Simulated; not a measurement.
# SnS4Cu2Hg, revPBE with spin-orbit coupling: a self-consistent calculation at fixed positions

Program: an electronic-structure code (development build), plane waves with its own PAW datasets. The cell is a known structure type with other elements put in, then strained and with its atoms displaced. It was generated, and needn't be a real material.

## Input

Lengths are in Å, energies in eV and positions fractional. Keys for the starting density, mixing and convergence are left out.

```yaml
crystal:
  lattice:
    - [0.024047, 5.756435, -0.01985]
    - [5.722013, 0.024047, -0.076766]
    - [2.948218, 2.909683, -5.632841]
  atoms:
    - { symbol: Sn, position: [0.540276, 0.512674, 0.006541] }
    - { symbol: S, position: [0.428405, 0.457538, 0.700927] }
    - { symbol: S, position: [0.621632, 0.154812, 0.252698] }
    - { symbol: S, position: [0.908898, 0.932814, 0.696461] }
    - { symbol: S, position: [0.09527, 0.621258, 0.314129] }
    - { symbol: Cu, position: [0.748089, 0.285442, 0.482582], spin: 1, spin_axis: [0.42166, 0.41615, -0.80562] }
    - { symbol: Cu, position: [0.289356, 0.740623, 0.511006], spin: 1, spin_axis: [0.42166, 0.41615, -0.80562] }
    - { symbol: Hg, position: [0.952552, 0.941675, 0.036694] }
kpoints:
  mp_grid: { grid: [4, 4, 3], shift: [0.0, 0.5, 0.0] }
magnetization:
  noncollinear: true
  spin_orbit: true
scf:
  occupations: { method: methfessel_paxton, width: 0.1202 }
hamiltonian:
  pseudopotentials: { kind: paw_fr }
  xc: revpbe
basis:
  ecutwfc: 420
```

## Result

- Free energy: -36774.6423 eV per cell, -4596.8303 eV per atom (its zero depends on the PAW datasets)
- Energy extrapolated to zero smearing: -36774.6426 eV per cell
- Valence electrons: 96
- k-points at the start of the run: 48
- Spin: spinor wavefunctions, with every site's spin moment under 0.01 μB

Electrons near each atom are the smooth valence density's integral over a sphere (radii in Å: Sn 1.40, S 1.32, Cu 1.40, Hg 1.40). The spheres may overlap, only waves up to 11 Å⁻¹ are summed, and the values aren't ionic charges.

| Atom | Electrons |
|---|---|
| Sn 1 | 12.25 |
| S 2 | 5.51 |
| S 3 | 5.50 |
| S 4 | 5.30 |
| S 5 | 5.31 |
| Cu 6 | 18.58 |
| Cu 7 | 18.78 |
| Hg 8 | 18.58 |

Long-wave Fourier components of the smooth valence density, as its integral over the cell times exp(-iG·r), in electrons:

| h k l | d, Å | Re | Im |
|---|---|---|---|
| 0 0 1 | 5.583 | -11.4 | -5.10 |
| 0 1 1 | 5.147 | 7.02 | 2.26 |
| 1 0 1 | 5.130 | 12.4 | 3.82 |
| 1 0 0 | 5.102 | 0.97 | 9.22 |
| 0 1 0 | 5.037 | -1.30 | 7.25 |
| 1 1 1 | 4.074 | -8.30 | 10.0 |
| 1 -1 0 | 4.041 | -6.30 | -1.75 |
| 1 1 2 | 3.329 | 48.0 | -17.3 |
| 1 -1 -1 | 3.296 | 53.0 | -12.2 |
| 1 1 0 | 3.254 | 51.8 | 9.70 |
| 1 -1 1 | 3.252 | 46.6 | 4.94 |
| 0 1 2 | 3.159 | 4.75 | -0.64 |
| 1 0 2 | 3.135 | -2.15 | 1.96 |
| 1 0 -1 | 3.116 | 3.08 | 8.79 |

This state isn't known to be the ground state.
